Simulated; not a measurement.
# Nd2Ag4In2, r2SCAN +U: a self-consistent calculation at fixed positions

Program: an electronic-structure code (development build), plane waves with its own PAW datasets. The cell matches entry 1509647 of the Crystallography Open Database, at 0.984 times its volume per atom.

## Input

Lengths are in Å, energies in eV and positions fractional. Keys for the starting density, mixing and convergence are left out.

```yaml
crystal:
  lattice:
    - [3.5034115, 3.5034115, 7.00682301]
    - [7.00682301, 3.5034115, 3.5034115]
    - [3.5034115, 7.00682301, 3.5034115]
  atoms:
    - { symbol: Nd, position: [0.25, 0.25, 0.25], spin: 3.0 }
    - { symbol: Nd, position: [0.75, 0.75, 0.75], spin: -3.0 }
    - { symbol: Ag, position: [0.125, 0.125, 0.125] }
    - { symbol: Ag, position: [0.625, 0.625, 0.625] }
    - { symbol: Ag, position: [0.375, 0.375, 0.375] }
    - { symbol: Ag, position: [0.875, 0.875, 0.875] }
    - { symbol: In, position: [0.0, 0.0, 0.0] }
    - { symbol: In, position: [0.5, 0.5, 0.5] }
kpoints:
  mp_grid: { grid: [4, 4, 4], shift: [0.0, 0.0, 0.0] }
magnetization:
  spin_polarized: true
scf:
  occupations: { method: fermi_dirac, width: 0.1429 }
hamiltonian:
  pseudopotentials: { kind: paw }
  xc: r2scan
  hubbard:
    projectors: all-electron-ortho-atomic
    sites: [{ species: Nd, l: f, u_eff: 6.09 }]
basis:
  ecutwfc: 500
```

## Result

- Free energy: -56332.2545 eV per cell, -7041.5318 eV per atom (its zero depends on the PAW datasets)
- Energy extrapolated to zero smearing: -56332.1514 eV per cell
- Valence electrons: 130
- k-points at the start of the run: 36 (the crystal's symmetry wasn't imposed)
- Spin: collinear
- Total spin moment of the cell: about 0.0 μB

Electrons near each atom are the smooth valence density's integral over a sphere (radii in Å: Nd 1.40, Ag 1.40, In 1.40). The spheres may overlap, only waves up to 11 Å⁻¹ are summed, and the values aren't ionic charges. The spin moments are the program's own, from other spheres that don't overlap.

| Atom | Electrons | Spin moment, μB |
|---|---|---|
| Nd 1 | 11.50 | 3.07 |
| Nd 2 | 11.50 | -3.07 |
| Ag 3 | 18.16 | 0.00 |
| Ag 4 | 18.16 | 0.00 |
| Ag 5 | 18.16 | 0.00 |
| Ag 6 | 18.16 | 0.00 |
| In 7 | 11.49 | 0.00 |
| In 8 | 11.49 | 0.00 |

Long-wave Fourier components of the smooth valence density, as its integral over the cell times exp(-iG·r), in electrons:

| h k l | d, Å | Re | Im |
|---|---|---|---|
| 1 0 1 | 4.045 | 1.27 | 0.00 |
| 1 1 0 | 4.045 | 1.27 | 0.00 |
| 0 1 1 | 4.045 | 1.27 | 0.00 |
| 2 2 2 | 4.045 | 1.27 | 0.00 |
| 2 1 1 | 3.503 | -23.4 | 0.00 |
| 1 1 2 | 3.503 | -23.4 | 0.00 |
| 1 2 1 | 3.503 | -23.4 | 0.00 |
| 1 0 -1 | 2.477 | 65.0 | 0.00 |
| 0 1 -1 | 2.477 | 65.0 | 0.00 |
| 1 -1 0 | 2.477 | 65.0 | 0.00 |
| 3 2 3 | 2.477 | 65.0 | 0.00 |
| 2 3 3 | 2.477 | 65.0 | 0.00 |
| 3 3 2 | 2.477 | 65.0 | 0.00 |
| 0 0 2 | 2.113 | 3.04 | 0.00 |

This state isn't known to be the ground state. An open f shell has many self-consistent states, and a run often ends in a higher one.
